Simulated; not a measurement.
# Rb4O8Ir2Si2, a composed functional: a self-consistent calculation at fixed positions

Program: an electronic-structure code (development build), plane waves with its own PAW datasets. The cell is a known structure type with other elements put in, at an estimated volume. It was generated, and needn't be a real material.

## Input

Lengths are in Å, energies in eV and positions fractional. Keys for the starting density, mixing and convergence are left out.

```yaml
crystal:
  lattice:
    - [5.82216513, 0.0, 0.0]
    - [2.91108256, -6.21347421, 0.0]
    - [0.0, 0.0, -8.15303064]
  atoms:
    - { symbol: Rb, position: [0.0739, 0.8522, 0.7698] }
    - { symbol: Rb, position: [0.9261, 0.1478, 0.2698] }
    - { symbol: Rb, position: [0.5915, 0.817, 0.4201] }
    - { symbol: Rb, position: [0.4085, 0.183, 0.9201] }
    - { symbol: O, position: [0.646, 0.708, 0.79] }
    - { symbol: O, position: [0.354, 0.292, 0.29] }
    - { symbol: Ir, position: [0.7935, 0.413, 0.6921] }
    - { symbol: Ir, position: [0.2065, 0.587, 0.1921] }
    - { symbol: Si, position: [0.6977, 0.6046, 0.9795] }
    - { symbol: Si, position: [0.3023, 0.3954, 0.4795] }
    - { symbol: O, position: [0.4335, 0.683, 0.08] }
    - { symbol: O, position: [0.5665, 0.317, 0.58] }
    - { symbol: O, position: [0.8835, 0.683, 0.08] }
    - { symbol: O, position: [0.1165, 0.317, 0.58] }
    - { symbol: O, position: [0.827, 0.346, 0.942] }
    - { symbol: O, position: [0.173, 0.654, 0.442] }
kpoints:
  mp_grid: { grid: [4, 3, 3], shift: [0.0, 0.0, 0.0] }
magnetization:
  spin_polarized: false
scf:
  occupations: { method: tetrahedron }
  lower_state_search: "off"
hamiltonian:
  pseudopotentials: { kind: paw }
  xc: { exchange: { rpw86: 0.46, b88: 0.54 }, correlation: lda }
basis:
  ecutwfc: 420
```

## Result

- Free energy: -43441.4992 eV per cell, -2715.0937 eV per atom (its zero depends on the PAW datasets)
- Valence electrons: 126
- k-points at the start of the run: 14
- Spin: not polarised

Electrons near each atom are the smooth valence density's integral over a sphere (radii in Å: Rb 1.40, O 0.95, Ir 1.40, Si 1.40). The spheres may overlap, only waves up to 11 Å⁻¹ are summed, and the values aren't ionic charges.

| Atom | Electrons |
|---|---|
| Rb 1 | 7.46 |
| Rb 2 | 7.46 |
| Rb 3 | 7.47 |
| Rb 4 | 7.47 |
| O 5 | 5.83 |
| O 6 | 5.83 |
| Ir 7 | 16.36 |
| Ir 8 | 16.36 |
| Si 9 | 7.23 |
| Si 10 | 7.23 |
| O 11 | 5.89 |
| O 12 | 5.89 |
| O 13 | 5.89 |
| O 14 | 5.89 |
| O 15 | 5.84 |
| O 16 | 5.84 |

Long-wave Fourier components of the smooth valence density, as its integral over the cell times exp(-iG·r), in electrons:

| h k l | d, Å | Re | Im |
|---|---|---|---|
| 0 1 0 | 6.213 | -34.0 | 0.00 |
| 1 1 0 | 5.272 | 3.20 | 0.00 |
| 1 0 0 | 5.272 | 3.20 | 0.00 |
| 0 1 1 | 4.942 | 11.0 | 10.5 |
| 0 1 -1 | 4.942 | -11.0 | 10.5 |
| 1 0 1 | 4.427 | -25.8 | 1.90 |
| 1 0 -1 | 4.427 | 25.8 | 1.90 |
| 1 1 1 | 4.427 | 25.8 | -1.89 |
| 1 1 -1 | 4.427 | -25.8 | -1.89 |
| 0 0 2 | 4.077 | -10.1 | -9.14 |
| 0 1 2 | 3.408 | 2.15 | 18.9 |
| 0 1 -2 | 3.408 | 2.15 | -18.9 |
| 1 2 0 | 3.375 | -8.42 | 0.00 |
| 1 -1 0 | 3.375 | -8.42 | 0.00 |

This state isn't known to be the ground state.
